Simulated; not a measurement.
# Rh6B4Er2, PBE +U: a self-consistent calculation at fixed positions

Program: an electronic-structure code (development build), plane waves with its own PAW datasets. The cell matches entry 1510671 of the Crystallography Open Database, at 0.995 times its volume per atom.

## Input

Lengths are in Å, energies in eV and positions fractional. Keys for the starting density, mixing and convergence are left out.

```yaml
crystal:
  lattice:
    - [5.3464723, 0.0, 0.0]
    - [2.72174879, -4.6326078, -3.09534603]
    - [2.72174879, 4.6326078, -3.09534603]
  atoms:
    - { symbol: Rh, position: [0.0, 0.0, 0.5], spin: 1.0 }
    - { symbol: Rh, position: [0.5, 0.5, 0.0], spin: 1.0 }
    - { symbol: Rh, position: [0.0, 0.5, 0.0], spin: 1.0 }
    - { symbol: Rh, position: [0.5, 0.0, 0.5], spin: 1.0 }
    - { symbol: B, position: [0.0, 0.664, 0.336] }
    - { symbol: B, position: [0.5, 0.164, 0.836] }
    - { symbol: B, position: [0.0, 0.336, 0.664] }
    - { symbol: B, position: [0.5, 0.836, 0.164] }
    - { symbol: Er, position: [0.0, 0.0, 0.0], spin: 3.0 }
    - { symbol: Er, position: [0.5, 0.5, 0.5], spin: 3.0 }
    - { symbol: Rh, position: [0.25, 0.25, 0.25], spin: 1.0 }
    - { symbol: Rh, position: [0.75, 0.75, 0.75], spin: 1.0 }
kpoints:
  mp_grid: { grid: [5, 4, 4], shift: [0.5, 0.5, 0.5] }
magnetization:
  spin_polarized: true
scf:
  occupations: { method: fermi_dirac }
hamiltonian:
  pseudopotentials: { kind: paw }
  xc: pbe
  hubbard:
    projectors: all-electron-ortho-atomic
    sites: [{ species: Er, l: f, u_eff: 5.34 }]
basis:
  ecutwfc: 420
```

## Result

- Free energy: -63222.3513 eV per cell, -5268.5293 eV per atom (its zero depends on the PAW datasets)
- Energy extrapolated to zero smearing: -63222.2657 eV per cell
- Valence electrons: 158
- k-points at the start of the run: 26
- Spin: collinear
- Total spin moment of the cell: about 6.0 μB

Electrons near each atom are the smooth valence density's integral over a sphere (radii in Å: Rh 1.40, B 1.15, Er 1.40). The spheres may overlap, only waves up to 11 Å⁻¹ are summed, and the values aren't ionic charges. The spin moments are the program's own, from other spheres that don't overlap.

| Atom | Electrons | Spin moment, μB |
|---|---|---|
| Rh 1 | 16.72 | -0.01 |
| Rh 2 | 16.72 | -0.01 |
| Rh 3 | 16.72 | -0.01 |
| Rh 4 | 16.72 | -0.01 |
| B 5 | 3.08 | 0.00 |
| B 6 | 3.08 | 0.00 |
| B 7 | 3.08 | 0.00 |
| B 8 | 3.08 | 0.00 |
| Er 9 | 19.90 | 3.00 |
| Er 10 | 19.90 | 3.00 |
| Rh 11 | 16.77 | -0.01 |
| Rh 12 | 16.77 | -0.01 |

Long-wave Fourier components of the smooth valence density, as its integral over the cell times exp(-iG·r), in electrons:

| h k l | d, Å | Re | Im |
|---|---|---|---|
| 0 1 -1 | 4.633 | 4.04 | 0.00 |
| 1 0 1 | 4.630 | 3.67 | 0.00 |
| 1 1 0 | 4.630 | 3.67 | 0.00 |
| 0 1 1 | 3.095 | -30.9 | 0.00 |
| 1 2 -1 | 2.674 | 11.2 | 0.00 |
| 1 -1 2 | 2.674 | 11.2 | 0.00 |
| 2 1 1 | 2.673 | 11.2 | 0.00 |
| 1 1 2 | 2.590 | 42.2 | 0.00 |
| 1 2 1 | 2.590 | 42.2 | 0.00 |
| 0 0 2 | 2.574 | 42.2 | 0.00 |
| 0 2 0 | 2.574 | 42.2 | 0.00 |
| 1 0 -1 | 2.557 | 41.8 | 0.00 |
| 1 -1 0 | 2.557 | 41.8 | 0.00 |
| 0 2 -2 | 2.316 | 70.5 | 0.00 |

This state isn't known to be the ground state. An open f shell has many self-consistent states, and a run often ends in a higher one.
